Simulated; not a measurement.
# Rb3Cl6Sc, PBEsol: a self-consistent calculation at fixed positions

Program: an electronic-structure code (development build), plane waves with its own PAW datasets. The cell matches entry 7700433 of the Crystallography Open Database, at 1.047 times its volume per atom.

## Input

Lengths are in Å, energies in eV and positions fractional. Keys for the starting density, mixing and convergence are left out.

```yaml
crystal:
  lattice:
    - [0.0, 5.426502, 5.426502]
    - [5.426502, 0.0, 5.426502]
    - [5.426502, 5.426502, 0.0]
  atoms:
    - { symbol: Rb, position: [0.25, 0.25, 0.25] }
    - { symbol: Rb, position: [0.75, 0.75, 0.75] }
    - { symbol: Rb, position: [0.5, 0.5, 0.5] }
    - { symbol: Cl, position: [0.2299, 0.7701, 0.7701] }
    - { symbol: Cl, position: [0.7701, 0.2299, 0.7701] }
    - { symbol: Cl, position: [0.7701, 0.2299, 0.2299] }
    - { symbol: Cl, position: [0.2299, 0.7701, 0.2299] }
    - { symbol: Cl, position: [0.7701, 0.7701, 0.2299] }
    - { symbol: Cl, position: [0.2299, 0.2299, 0.7701] }
    - { symbol: Sc, position: [0.0, 0.0, 0.0] }
kpoints:
  mp_grid: { grid: [3, 3, 3], shift: [0.0, 0.0, 0.0] }
magnetization:
  spin_polarized: false
scf:
  occupations: { method: fermi_dirac }
  lower_state_search: "off"
hamiltonian:
  pseudopotentials: { kind: paw }
  xc: pbesol
basis:
  ecutwfc: 420
```

## Result

- Free energy: -18147.3540 eV per cell, -1814.7354 eV per atom (its zero depends on the PAW datasets)
- Energy extrapolated to zero smearing: -18147.3540 eV per cell
- Valence electrons: 80
- k-points at the start of the run: 4
- Spin: not polarised

Electrons near each atom are the smooth valence density's integral over a sphere (radii in Å: Rb 1.40, Cl 1.28, Sc 1.40). The spheres may overlap, only waves up to 11 Å⁻¹ are summed, and the values aren't ionic charges.

| Atom | Electrons |
|---|---|
| Rb 1 | 7.41 |
| Rb 2 | 7.41 |
| Rb 3 | 7.54 |
| Cl 4 | 6.23 |
| Cl 5 | 6.23 |
| Cl 6 | 6.23 |
| Cl 7 | 6.23 |
| Cl 8 | 6.23 |
| Cl 9 | 6.23 |
| Sc 10 | 9.57 |

Long-wave Fourier components of the smooth valence density, as its integral over the cell times exp(-iG·r), in electrons:

| h k l | d, Å | Re | Im |
|---|---|---|---|
| 1 1 1 | 6.266 | 6.59 | 0.00 |
| 0 0 1 | 6.266 | 6.59 | 0.00 |
| 0 1 0 | 6.266 | 6.59 | 0.00 |
| 1 0 0 | 6.266 | 6.59 | 0.00 |
| 0 1 1 | 5.426 | 14.1 | 0.00 |
| 1 0 1 | 5.426 | 14.1 | 0.00 |
| 1 1 0 | 5.426 | 14.1 | 0.00 |
| 1 1 2 | 3.837 | 14.8 | 0.00 |
| 1 2 1 | 3.837 | 14.8 | 0.00 |
| 1 -1 0 | 3.837 | 14.8 | 0.00 |
| 2 1 1 | 3.837 | 14.8 | 0.00 |
| 0 1 -1 | 3.837 | 14.8 | 0.00 |
| 1 0 -1 | 3.837 | 14.8 | 0.00 |
| 0 1 2 | 3.272 | 1.04 | 0.00 |

This state isn't known to be the ground state.
